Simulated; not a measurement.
# SeCu2MgO12, PBE: a self-consistent calculation at fixed positions

Program: an electronic-structure code (development build), plane waves with its own PAW datasets. The cell is a slab in vacuum. It was generated, and needn't be a real material.

## Input

Lengths are in Å, energies in eV and positions fractional. Keys for the starting density, mixing and convergence are left out.

```yaml
crystal:
  lattice:
    - [5.236741, 0.0, 0.0]
    - [0.07365, -9.519863, 0.0]
    - [0.0, 0.0, 20.35542879]
  atoms:
    - { symbol: Se, position: [0.261069, 0.010342, 0.49901052] }
    - { symbol: Cu, position: [0.740458, 0.001165, 0.57349639] }
    - { symbol: Cu, position: [0.759041, 0.008092, 0.42783502] }
    - { symbol: Mg, position: [0.248544, 0.509579, 0.50390145] }
    - { symbol: O, position: [0.409733, 0.10667, 0.42650361] }
    - { symbol: O, position: [0.420948, 0.111262, 0.5668031] }
    - { symbol: O, position: [0.938786, 0.098832, 0.49979019] }
    - { symbol: O, position: [0.095704, 0.894046, 0.42983383] }
    - { symbol: O, position: [0.087267, 0.903293, 0.5669626] }
    - { symbol: O, position: [0.547649, 0.901887, 0.49713218] }
    - { symbol: O, position: [0.404846, 0.373175, 0.4267521] }
    - { symbol: O, position: [0.393757, 0.385779, 0.56769709] }
    - { symbol: O, position: [0.966247, 0.380212, 0.50030153] }
    - { symbol: O, position: [0.088813, 0.624928, 0.42907127] }
    - { symbol: O, position: [0.112961, 0.622962, 0.56532932] }
    - { symbol: O, position: [0.544705, 0.624059, 0.49707058] }
kpoints:
  mp_grid: { grid: [4, 2, 1], shift: [0.5, 0.0, 0.0] }
magnetization:
  spin_polarized: false
scf:
  occupations: { method: fermi_dirac }
hamiltonian:
  pseudopotentials: { kind: paw }
  xc: pbe
basis:
  ecutwfc: 420
```

## Result

- Free energy: -27409.3476 eV per cell, -1713.0842 eV per atom (its zero depends on the PAW datasets)
- Energy extrapolated to zero smearing: -27408.8484 eV per cell
- Valence electrons: 136
- k-points at the start of the run: 4
- Spin: not polarised

Electrons near each atom are the smooth valence density's integral over a sphere (radii in Å: Se 1.40, Cu 1.40, Mg 1.40, O 0.95). The spheres may overlap, only waves up to 11 Å⁻¹ are summed, and the values aren't ionic charges.

| Atom | Electrons |
|---|---|
| Se 1 | 16.33 |
| Cu 2 | 18.47 |
| Cu 3 | 18.51 |
| Mg 4 | 10.66 |
| O 5 | 5.44 |
| O 6 | 5.48 |
| O 7 | 5.56 |
| O 8 | 5.39 |
| O 9 | 5.43 |
| O 10 | 5.58 |
| O 11 | 5.12 |
| O 12 | 5.18 |
| O 13 | 5.17 |
| O 14 | 5.14 |
| O 15 | 5.23 |
| O 16 | 5.18 |

Long-wave Fourier components of the smooth valence density, as its integral over the cell times exp(-iG·r), in electrons:

| h k l | d, Å | Re | Im |
|---|---|---|---|
| 0 0 1 | 20.355 | -127 | -0.65 |
| 0 0 2 | 10.178 | 101 | 0.93 |
| 0 1 0 | 9.520 | 44.6 | -1.61 |
| 0 1 1 | 8.623 | -40.7 | 1.07 |
| 0 1 -1 | 8.623 | -40.2 | 1.70 |
| 0 1 2 | 6.952 | 29.5 | -0.12 |
| 0 1 -2 | 6.952 | 28.8 | -1.47 |
| 0 0 3 | 6.785 | -64.7 | -0.64 |
| 0 1 3 | 5.525 | -13.7 | -1.07 |
| 0 1 -3 | 5.525 | -13.1 | 1.13 |
| 1 0 0 | 5.237 | -1.23 | -6.20 |
| 0 0 4 | 5.089 | 27.3 | -0.17 |
| 1 0 1 | 5.072 | 0.98 | 6.49 |
| 1 0 -1 | 5.072 | 1.21 | 7.86 |

This state isn't known to be the ground state.
